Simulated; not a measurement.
# CaAs, PBE: a self-consistent calculation at fixed positions

Program: an electronic-structure code (development build), plane waves with its own PAW datasets. The cell is a known structure type with other elements put in, then strained and with its atoms displaced. It was generated, and needn't be a real material.

## Input

Lengths are in Å, energies in eV and positions fractional. Keys for the starting density, mixing and convergence are left out.

```yaml
crystal:
  lattice:
    - [-0.033493, 2.862723, 2.831343]
    - [2.8547, -0.025319, 2.823169]
    - [2.808621, 2.80847, 0.020759]
  atoms:
    - { symbol: Ca, position: [0.982357, 0.045387, 0.962349] }
    - { symbol: As, position: [0.493823, 0.498479, 0.430565] }
kpoints:
  mp_grid: { grid: [5, 5, 6], shift: [0.0, 0.0, 0.0] }
magnetization:
  spin_polarized: false
scf:
  occupations: { method: fermi_dirac }
  lower_state_search: "off"
hamiltonian:
  pseudopotentials: { kind: paw }
  xc: pbe
basis:
  ecutwfc: 420
```

## Result

- Free energy: -6674.1546 eV per cell, -3337.0773 eV per atom (its zero depends on the PAW datasets)
- Energy extrapolated to zero smearing: -6674.1152 eV per cell
- Valence electrons: 25
- k-points at the start of the run: 76
- Spin: not polarised

Electrons near each atom are the smooth valence density's integral over a sphere (radii in Å: Ca 1.40, As 1.40). The spheres may overlap, only waves up to 11 Å⁻¹ are summed, and the values aren't ionic charges.

| Atom | Electrons |
|---|---|
| Ca 1 | 8.67 |
| As 2 | 14.10 |

Long-wave Fourier components of the smooth valence density, as the integral over the cell of the density times exp(-iG·r), in electrons:

| h k l | d, Å | Re | Im |
|---|---|---|---|
| 1 0 0 | 3.313 | -4.67 | 0.26 |
| 0 1 0 | 3.300 | -4.88 | -1.82 |
| 1 1 1 | 3.262 | -3.40 | -4.60 |
| 0 0 1 | 3.230 | -3.77 | -3.08 |
| 0 1 1 | 2.848 | 14.1 | 3.96 |
| 1 0 1 | 2.847 | 13.7 | 6.28 |
| 1 1 0 | 2.817 | 14.9 | -0.44 |
| 1 -1 0 | 2.042 | 10.7 | 1.63 |
| 2 1 1 | 2.013 | 9.77 | 4.21 |
| 1 2 1 | 2.007 | 9.81 | 2.60 |
| 1 0 -1 | 1.998 | 10.1 | -3.20 |
| 0 1 -1 | 1.992 | 9.55 | -4.71 |
| 1 1 2 | 1.986 | 7.69 | 6.70 |
| 2 0 1 | 1.733 | -2.75 | -1.72 |

This state isn't known to be the ground state.
